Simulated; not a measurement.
# ScCo3Te2, PBE: a self-consistent calculation at fixed positions

Program: an electronic-structure code (development build), plane waves with its own PAW datasets. The cell is a known structure type with other elements put in, then strained and with its atoms displaced. It was generated, and needn't be a real material.

## Input

Lengths are in Å, energies in eV and positions fractional. Keys for the starting density, mixing and convergence are left out.

```yaml
crystal:
  lattice:
    - [5.903815, 0.002131, 0.016764]
    - [-2.950062, 5.066026, -0.008885]
    - [0.010208, -0.000354, 3.607099]
  atoms:
    - { symbol: Sc, position: [0.065887, 0.037755, 0.010895] }
    - { symbol: Co, position: [0.469299, 0.976172, 0.530371] }
    - { symbol: Co, position: [0.498182, 0.526536, 0.462953] }
    - { symbol: Co, position: [0.997408, 0.527975, 0.546963] }
    - { symbol: Te, position: [0.27796, 0.622962, 0.015453] }
    - { symbol: Te, position: [0.683606, 0.248623, 0.922074] }
kpoints:
  mp_grid: { grid: [4, 4, 5], shift: [0.0, 0.0, 0.5] }
magnetization:
  spin_polarized: false
scf:
  occupations: { method: fermi_dirac }
  lower_state_search: "off"
hamiltonian:
  pseudopotentials: { kind: paw }
  xc: pbe
basis:
  ecutwfc: 420
```

## Result

- Free energy: -31470.5074 eV per cell, -5245.0846 eV per atom (its zero depends on the PAW datasets)
- Energy extrapolated to zero smearing: -31470.3834 eV per cell
- Valence electrons: 94
- k-points at the start of the run: 42
- Spin: not polarised

Electrons near each atom are the smooth valence density's integral over a sphere (radii in Å: Sc 1.40, Co 1.39, Te 1.40). The spheres may overlap, only waves up to 11 Å⁻¹ are summed, and the values aren't ionic charges.

| Atom | Electrons |
|---|---|
| Sc 1 | 9.32 |
| Co 2 | 17.39 |
| Co 3 | 16.60 |
| Co 4 | 17.33 |
| Te 5 | 14.66 |
| Te 6 | 14.77 |

Long-wave Fourier components of the smooth valence density, as its integral over the cell times exp(-iG·r), in electrons:

| h k l | d, Å | Re | Im |
|---|---|---|---|
| 1 0 0 | 5.103 | -14.4 | -7.27 |
| 1 -1 0 | 5.100 | -25.7 | 3.11 |
| 0 1 0 | 5.067 | -15.6 | 1.52 |
| 0 0 1 | 3.607 | -12.7 | 7.07 |
| 1 0 1 | 2.952 | 8.30 | 0.48 |
| 2 -1 0 | 2.952 | 7.84 | -8.07 |
| 1 -1 1 | 2.952 | 9.27 | -8.95 |
| 1 0 -1 | 2.939 | 17.6 | -3.99 |
| 0 1 -1 | 2.939 | 6.70 | -11.0 |
| 0 1 1 | 2.938 | 15.4 | -7.21 |
| 1 -1 -1 | 2.938 | 1.79 | 16.7 |
| 1 1 0 | 2.933 | 8.69 | 1.32 |
| 1 -2 0 | 2.931 | 6.07 | -8.43 |
| 2 0 0 | 2.551 | 24.3 | -2.21 |

This state isn't known to be the ground state.
